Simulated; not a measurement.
# NGeCa3, r2SCAN: a self-consistent calculation at fixed positions

Program: an electronic-structure code (development build), plane waves with its own PAW datasets. The cell matches entry 1527231 of the Crystallography Open Database, at 1.007 times its volume per atom.

## Input

Lengths are in Å, energies in eV and positions fractional. Keys for the starting density, mixing and convergence are left out.

```yaml
crystal:
  lattice:
    - [4.769042, 0.0, 0.0]
    - [0.0, 4.769042, 0.0]
    - [0.0, 0.0, 4.769042]
  atoms:
    - { symbol: "N", position: [0.5, 0.5, 0.5] }
    - { symbol: Ge, position: [0.0, 0.0, 0.0] }
    - { symbol: Ca, position: [0.0, 0.5, 0.5] }
    - { symbol: Ca, position: [0.5, 0.0, 0.5] }
    - { symbol: Ca, position: [0.5, 0.5, 0.0] }
kpoints:
  mp_grid: { grid: [4, 4, 4], shift: [0.0, 0.0, 0.0] }
magnetization:
  spin_polarized: false
scf:
  occupations: { method: fermi_dirac, width: 0.0321 }
  lower_state_search: "off"
hamiltonian:
  pseudopotentials: { kind: paw }
  xc: r2scan
basis:
  ecutwfc: 500
```

## Result

- Free energy: -10157.1225 eV per cell, -2031.4245 eV per atom (its zero depends on the PAW datasets)
- Energy extrapolated to zero smearing: -10157.1179 eV per cell
- Valence electrons: 49
- k-points at the start of the run: 10
- Spin: not polarised

Electrons near each atom are the smooth valence density's integral over a sphere (radii in Å: N 1.02, Ge 1.40, Ca 1.40). The spheres may overlap, only waves up to 11 Å⁻¹ are summed, and the values aren't ionic charges.

| Atom | Electrons |
|---|---|
| N 1 | 4.85 |
| Ge 2 | 12.82 |
| Ca 3 | 8.54 |
| Ca 4 | 8.54 |
| Ca 5 | 8.54 |

Long-wave Fourier components of the smooth valence density, as its integral over the cell times exp(-iG·r), in electrons:

| h k l | d, Å | Re | Im |
|---|---|---|---|
| 0 0 1 | 4.769 | -0.20 | 0.00 |
| 0 1 0 | 4.769 | -0.20 | 0.00 |
| 1 0 0 | 4.769 | -0.20 | 0.00 |
| 0 1 1 | 3.372 | 8.18 | 0.00 |
| 0 1 -1 | 3.372 | 8.18 | 0.00 |
| 1 0 1 | 3.372 | 8.18 | 0.00 |
| 1 0 -1 | 3.372 | 8.18 | 0.00 |
| 1 1 0 | 3.372 | 8.18 | 0.00 |
| 1 -1 0 | 3.372 | 8.18 | 0.00 |
| 1 1 1 | 2.753 | 21.5 | 0.00 |
| 1 1 -1 | 2.753 | 21.5 | 0.00 |
| 1 -1 1 | 2.753 | 21.5 | 0.00 |
| 1 -1 -1 | 2.753 | 21.5 | 0.00 |
| 0 0 2 | 2.385 | 24.6 | 0.00 |

This state isn't known to be the ground state.
